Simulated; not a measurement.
# CsZn4Hf3, PBE: a self-consistent calculation at fixed positions

Program: an electronic-structure code (development build), plane waves with its own PAW datasets. The cell is disordered. It was generated, and needn't be a real material.

## Input

Lengths are in Å, energies in eV and positions fractional. Keys for the starting density, mixing and convergence are left out.

```yaml
crystal:
  lattice:
    - [5.404832, -0.379447, 0.819706]
    - [0.508937, 5.506048, -0.228739]
    - [-0.21971, 1.029938, 6.16911]
  atoms:
    - { symbol: Cs, position: [0.955537, 0.747621, 0.309464] }
    - { symbol: Zn, position: [0.430367, 0.607311, 0.522901] }
    - { symbol: Zn, position: [0.484137, 0.780415, 0.077288] }
    - { symbol: Zn, position: [0.619403, 0.904842, 0.703206] }
    - { symbol: Zn, position: [0.12672, 0.223926, 0.464347] }
    - { symbol: Hf, position: [0.593318, 0.257252, 0.272652] }
    - { symbol: Hf, position: [0.727328, 0.358868, 0.790043] }
    - { symbol: Hf, position: [0.217841, 0.141969, 0.884546] }
kpoints:
  mp_grid: { grid: [4, 4, 3], shift: [0.0, 0.5, 0.0] }
magnetization:
  spin_polarized: false
scf:
  occupations: { method: fermi_dirac }
  lower_state_search: "off"
hamiltonian:
  pseudopotentials: { kind: paw }
  xc: pbe
basis:
  ecutwfc: 420
```

## Result

- Free energy: -66105.6849 eV per cell, -8263.2106 eV per atom (its zero depends on the PAW datasets)
- Energy extrapolated to zero smearing: -66105.5626 eV per cell
- Valence electrons: 135
- k-points at the start of the run: 24
- Spin: not polarised

Electrons near each atom are the smooth valence density's integral over a sphere (radii in Å: Cs 1.40, Zn 1.40, Hf 1.40). The spheres may overlap, only waves up to 11 Å⁻¹ are summed, and the values aren't ionic charges.

| Atom | Electrons |
|---|---|
| Cs 1 | 6.81 |
| Zn 2 | 11.37 |
| Zn 3 | 11.30 |
| Zn 4 | 11.44 |
| Zn 5 | 11.30 |
| Hf 6 | 23.84 |
| Hf 7 | 23.96 |
| Hf 8 | 23.86 |

Long-wave Fourier components of the smooth valence density, as its integral over the cell times exp(-iG·r), in electrons:

| h k l | d, Å | Re | Im |
|---|---|---|---|
| 0 0 1 | 6.182 | 2.55 | 13.2 |
| 0 1 0 | 5.494 | 2.95 | -39.0 |
| 1 0 0 | 5.452 | -32.1 | 8.53 |
| 0 1 1 | 4.373 | 18.9 | -2.26 |
| 1 0 1 | 4.309 | -3.17 | 3.37 |
| 1 0 -1 | 3.899 | 0.51 | -11.2 |
| 0 1 -1 | 3.884 | 5.43 | -6.72 |
| 1 1 0 | 3.877 | 8.26 | -23.3 |
| 1 -1 0 | 3.863 | 2.30 | -12.8 |
| 1 1 1 | 3.541 | 23.2 | -24.1 |
| 1 -1 -1 | 3.295 | 1.76 | -19.4 |
| 1 -1 1 | 3.258 | -7.07 | -8.49 |
| 0 0 2 | 3.091 | -18.9 | 22.5 |
| 1 1 -1 | 3.076 | -35.4 | -7.00 |

This state isn't known to be the ground state.
